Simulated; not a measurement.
# Sr2Cu3S2O2, PBE: a self-consistent calculation at fixed positions

Program: an electronic-structure code (development build), plane waves with its own PAW datasets. The cell is strained, with displaced atoms. It was generated, and needn't be a real material.

## Input

Lengths are in Å, energies in eV and positions fractional. Keys for the starting density, mixing and convergence are left out.

```yaml
crystal:
  lattice:
    - [-0.041904, 3.841178, 0.079835]
    - [3.881221, -0.041904, 0.002942]
    - [1.912821, 1.714127, -8.983354]
  atoms:
    - { symbol: Sr, position: [0.562472, 0.555873, 0.833716] }
    - { symbol: Sr, position: [0.410619, 0.401452, 0.185898] }
    - { symbol: Cu, position: [0.988459, 0.005048, 0.015801] }
    - { symbol: S, position: [0.185077, 0.170113, 0.658784] }
    - { symbol: S, position: [0.84572, 0.827177, 0.347877] }
    - { symbol: Cu, position: [0.21543, 0.746772, 0.50091] }
    - { symbol: Cu, position: [0.802619, 0.267587, 0.500251] }
    - { symbol: O, position: [0.028816, 0.497959, 0.001743] }
    - { symbol: O, position: [0.521524, 0.040672, 0.983938] }
kpoints:
  mp_grid: { grid: [5, 5, 2], shift: [0.5, 0.5, 0.5] }
magnetization:
  spin_polarized: false
scf:
  occupations: { method: fermi_dirac }
  lower_state_search: "off"
hamiltonian:
  pseudopotentials: { kind: paw }
  xc: pbe
basis:
  ecutwfc: 420
```

## Result

- Free energy: -29908.9332 eV per cell, -3323.2148 eV per atom (its zero depends on the PAW datasets)
- Energy extrapolated to zero smearing: -29908.8934 eV per cell
- Valence electrons: 101
- k-points at the start of the run: 25
- Spin: not polarised

Electrons near each atom are the smooth valence density's integral over a sphere (radii in Å: Sr 1.40, Cu 1.40, S 1.32, O 0.95). The spheres may overlap, only waves up to 11 Å⁻¹ are summed, and the values aren't ionic charges.

| Atom | Electrons |
|---|---|
| Sr 1 | 8.30 |
| Sr 2 | 8.15 |
| Cu 3 | 19.29 |
| S 4 | 5.48 |
| S 5 | 5.56 |
| Cu 6 | 18.84 |
| Cu 7 | 18.83 |
| O 8 | 5.73 |
| O 9 | 5.74 |

Long-wave Fourier components of the smooth valence density, as its integral over the cell times exp(-iG·r), in electrons:

| h k l | d, Å | Re | Im |
|---|---|---|---|
| 0 0 1 | 9.019 | -4.92 | -1.48 |
| 0 0 2 | 4.510 | 49.1 | -1.41 |
| 0 1 0 | 3.795 | 6.61 | -3.14 |
| 0 1 1 | 3.792 | 11.4 | -3.71 |
| 1 0 0 | 3.786 | 17.4 | -0.79 |
| 1 0 1 | 3.723 | 0.92 | -1.34 |
| 1 0 -1 | 3.298 | 0.63 | 3.89 |
| 0 1 -1 | 3.264 | 10.9 | -0.94 |
| 0 1 2 | 3.257 | 8.29 | -3.37 |
| 1 0 2 | 3.176 | 18.5 | -2.98 |
| 0 0 3 | 3.006 | -10.3 | -1.40 |
| 1 -1 0 | 2.759 | -9.08 | 1.18 |
| 1 1 1 | 2.700 | -8.12 | 4.68 |
| 1 0 -2 | 2.685 | 30.7 | 5.39 |

This state isn't known to be the ground state.
